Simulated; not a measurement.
# Cl4Rb2Br2Pd, PBE: a self-consistent calculation at fixed positions

Program: an electronic-structure code (development build), plane waves with its own PAW datasets. The cell is a known structure type with other elements put in, then strained and with its atoms displaced. It was generated, and needn't be a real material.

## Input

Lengths are in Å, energies in eV and positions fractional. Keys for the starting density, mixing and convergence are left out.

```yaml
crystal:
  lattice:
    - [-4.08527, 4.158701, 4.413421]
    - [4.10921, -4.165693, 4.442251]
    - [4.081629, 4.162052, -4.419938]
  atoms:
    - { symbol: Cl, position: [0.198028, 0.209241, 0.402379] }
    - { symbol: Cl, position: [0.23139, 0.817613, 0.024772] }
    - { symbol: Cl, position: [0.794111, 0.788013, 0.584308] }
    - { symbol: Cl, position: [0.790394, 0.206948, 0.009001] }
    - { symbol: Rb, position: [0.261674, 0.751736, 0.495021] }
    - { symbol: Rb, position: [0.760209, 0.259165, 0.523852] }
    - { symbol: Br, position: [0.332419, 0.339838, 0.997054] }
    - { symbol: Br, position: [0.668823, 0.665289, 0.984906] }
    - { symbol: Pd, position: [0.989166, 0.97824, 0.997749] }
kpoints:
  mp_grid: { grid: [3, 3, 3], shift: [0.0, 0.5, 0.5] }
magnetization:
  spin_polarized: false
scf:
  occupations: { method: fermi_dirac }
  lower_state_search: "off"
hamiltonian:
  pseudopotentials: { kind: paw }
  xc: pbe
basis:
  ecutwfc: 420
```

## Result

- Free energy: -23401.2130 eV per cell, -2600.1348 eV per atom (its zero depends on the PAW datasets)
- Energy extrapolated to zero smearing: -23401.1942 eV per cell
- Valence electrons: 78
- k-points at the start of the run: 14
- Spin: not polarised

Electrons near each atom are the smooth valence density's integral over a sphere (radii in Å: Cl 1.28, Rb 1.40, Br 1.40, Pd 1.40). The spheres may overlap, only waves up to 11 Å⁻¹ are summed, and the values aren't ionic charges.

| Atom | Electrons |
|---|---|
| Cl 1 | 6.16 |
| Cl 2 | 6.16 |
| Cl 3 | 6.15 |
| Cl 4 | 6.13 |
| Rb 5 | 7.42 |
| Rb 6 | 7.42 |
| Br 7 | 5.86 |
| Br 8 | 5.88 |
| Pd 9 | 17.09 |

Long-wave Fourier components of the smooth valence density, as its integral over the cell times exp(-iG·r), in electrons:

| h k l | d, Å | Re | Im |
|---|---|---|---|
| 0 1 -1 | 6.069 | 16.6 | 2.24 |
| 1 0 0 | 6.059 | 15.9 | 1.04 |
| 0 1 0 | 6.029 | 16.4 | 1.93 |
| 1 0 -1 | 5.997 | 17.9 | 1.18 |
| 1 -1 0 | 5.840 | 14.5 | -0.36 |
| 0 0 1 | 5.835 | 14.8 | 0.01 |
| 1 1 -1 | 4.428 | 17.7 | 3.20 |
| 1 -1 1 | 4.160 | 17.2 | -0.83 |
| 1 -1 -1 | 4.095 | 16.9 | -1.96 |
| 0 2 -1 | 3.537 | 20.4 | 3.69 |
| 1 1 0 | 3.532 | 19.9 | 0.23 |
| 1 1 -2 | 3.522 | 19.8 | 3.90 |
| 2 0 -1 | 3.520 | 19.2 | 1.37 |
| 1 -2 1 | 3.427 | 6.04 | -2.46 |

This state isn't known to be the ground state.
